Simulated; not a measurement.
# BaGaHSn7Dy2, r2SCAN: a self-consistent calculation at fixed positions

Program: an electronic-structure code (development build), plane waves with its own PAW datasets. The cell is a stack of two films. It was generated, and needn't be a real material.

## Input

Lengths are in Å, energies in eV and positions fractional. Keys for the starting density, mixing and convergence are left out.

```yaml
crystal:
  lattice:
    - [4.852612, 0.002644, 0.04509]
    - [0.002448, 4.734069, -0.128343]
    - [0.125641, -0.386294, 13.713723]
  atoms:
    - { symbol: Ba, position: [0.48305, 0.928339, 0.143322] }
    - { symbol: Ga, position: [0.059996, 0.412328, 0.24658] }
    - { symbol: H, position: [0.396123, 0.431742, 0.24698] }
    - { symbol: Sn, position: [0.939036, 0.446015, 0.048852] }
    - { symbol: Dy, position: [0.969754, 0.045447, 0.571314] }
    - { symbol: Dy, position: [0.963092, 0.006188, 0.886787] }
    - { symbol: Sn, position: [0.945051, 0.563772, 0.414179] }
    - { symbol: Sn, position: [0.9625, 0.512126, 0.721756] }
    - { symbol: Sn, position: [0.44813, 0.035879, 0.422069] }
    - { symbol: Sn, position: [0.451234, 0.034487, 0.736656] }
    - { symbol: Sn, position: [0.470795, 0.536617, 0.583511] }
    - { symbol: Sn, position: [0.448426, 0.527799, 0.883249] }
kpoints:
  mp_grid: { grid: [4, 4, 2], shift: [0.5, 0.5, 0.0] }
magnetization:
  spin_polarized: false
scf:
  occupations: { method: gaussian, width: 0.0364 }
  lower_state_search: standard
hamiltonian:
  pseudopotentials: { kind: paw }
  xc: r2scan
basis:
  ecutwfc: 500
```

## Result

- Free energy: -73271.0961 eV per cell, -6105.9247 eV per atom (its zero depends on the PAW datasets)
- Energy extrapolated to zero smearing: -73271.0843 eV per cell
- Valence electrons: 162
- k-points at the start of the run: 16
- Spin: not polarised

Electrons near each atom are the smooth valence density's integral over a sphere (radii in Å: Ba 1.40, Ga 1.40, H 0.66, Sn 1.40, Dy 1.40). The spheres may overlap, only waves up to 11 Å⁻¹ are summed, and the values aren't ionic charges.

| Atom | Electrons |
|---|---|
| Ba 1 | 7.35 |
| Ga 2 | 12.18 |
| H 3 | 0.67 |
| Sn 4 | 12.30 |
| Dy 5 | 17.93 |
| Dy 6 | 17.85 |
| Sn 7 | 12.30 |
| Sn 8 | 12.32 |
| Sn 9 | 12.20 |
| Sn 10 | 12.30 |
| Sn 11 | 12.25 |
| Sn 12 | 12.23 |

Long-wave Fourier components of the smooth valence density, as its integral over the cell times exp(-iG·r), in electrons:

| h k l | d, Å | Re | Im |
|---|---|---|---|
| 0 0 1 | 13.697 | -12.5 | 25.3 |
| 0 0 2 | 6.848 | 5.72 | 4.83 |
| 1 0 0 | 4.852 | 24.4 | -0.40 |
| 0 1 0 | 4.729 | -4.49 | -7.62 |
| 1 0 1 | 4.600 | 1.49 | -1.11 |
| 0 0 3 | 4.566 | -10.3 | 7.71 |
| 0 1 -1 | 4.548 | -4.18 | -14.2 |
| 1 0 -1 | 4.547 | 7.82 | 5.82 |
| 0 1 1 | 4.395 | -9.66 | 13.0 |
| 0 1 -2 | 3.996 | 11.0 | -2.27 |
| 1 0 2 | 3.994 | 6.55 | 8.91 |
| 1 0 -2 | 3.925 | 2.76 | 9.30 |
| 0 1 2 | 3.794 | 2.64 | 8.53 |
| 0 0 4 | 3.424 | -12.8 | 3.53 |

This state isn't known to be the ground state.
